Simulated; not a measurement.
# F2S2Ho2, PBE0: a self-consistent calculation at fixed positions

Program: an electronic-structure code (development build), plane waves with its own PAW datasets. The cell matches entry 1532171 of the Crystallography Open Database, at 1.022 times its volume per atom.

## Input

Lengths are in Å, energies in eV and positions fractional. Keys for the starting density, mixing and convergence are left out.

```yaml
crystal:
  lattice:
    - [3.79271, 0.0, 0.0]
    - [0.0, 3.79271, 0.0]
    - [0.0, 0.0, 6.869754]
  atoms:
    - { symbol: F, position: [0.75, 0.25, 0.0] }
    - { symbol: F, position: [0.25, 0.75, 0.0] }
    - { symbol: S, position: [0.25, 0.25, 0.6448] }
    - { symbol: S, position: [0.75, 0.75, 0.3552] }
    - { symbol: Ho, position: [0.25, 0.25, 0.22861], spin: 4.0 }
    - { symbol: Ho, position: [0.75, 0.75, 0.77139], spin: 4.0 }
kpoints:
  mp_grid: { grid: [3, 3, 2], shift: [0, 0, 0] }
magnetization:
  spin_polarized: true
scf:
  occupations: { method: cold, width: 0.0112 }
hamiltonian:
  pseudopotentials: { kind: paw }
  xc: pbe0
basis:
  ecutwfc: 420
```

## Result

The hybrid ran on the mesh above. Its free energy and density were then corrected to a 5×5×3 mesh, by adding the change that a PBE run showed between the two meshes.

- Free energy: -26071.2562 eV per cell, -4345.2094 eV per atom (its zero depends on the PAW datasets)
- Valence electrons: 68
- Spin: collinear
- Total spin moment of the cell: about 8.0 μB

Electrons near each atom are the smooth valence density's integral over a sphere (radii in Å: F 0.96, S 1.32, Ho 1.40). The spheres may overlap, only waves up to 11 Å⁻¹ are summed, and the values aren't ionic charges. The spin moments are the program's own, from other spheres that don't overlap.

| Atom | Electrons | Spin moment, μB |
|---|---|---|
| F 1 | 6.77 | 0.00 |
| F 2 | 6.77 | 0.00 |
| S 3 | 5.48 | -0.01 |
| S 4 | 5.48 | -0.01 |
| Ho 5 | 18.60 | 3.98 |
| Ho 6 | 18.60 | 3.98 |

Long-wave Fourier components of the smooth valence density, as its integral over the cell times exp(-iG·r), in electrons:

| h k l | d, Å | Re | Im |
|---|---|---|---|
| 0 0 1 | 6.870 | 11.9 | 0.00 |
| 0 0 2 | 3.435 | -18.1 | 0.00 |
| 0 1 1 | 3.320 | -23.2 | 0.00 |
| 0 1 -1 | 3.320 | 23.2 | 0.00 |
| 1 0 1 | 3.320 | -23.2 | 0.00 |
| 1 0 -1 | 3.320 | 23.2 | 0.00 |
| 1 1 0 | 2.682 | -18.6 | 0.00 |
| 1 -1 0 | 2.682 | 18.6 | 0.00 |
| 0 1 2 | 2.546 | -9.94 | 0.00 |
| 0 1 -2 | 2.546 | 9.94 | 0.00 |
| 1 0 2 | 2.546 | -9.94 | 0.00 |
| 1 0 -2 | 2.546 | 9.94 | 0.00 |
| 1 1 1 | 2.498 | 8.94 | 0.00 |
| 1 1 -1 | 2.498 | 8.94 | 0.00 |

This state isn't known to be the ground state. A hybrid can settle in a wrong state on a partly filled d or f shell, so these values are doubtful.
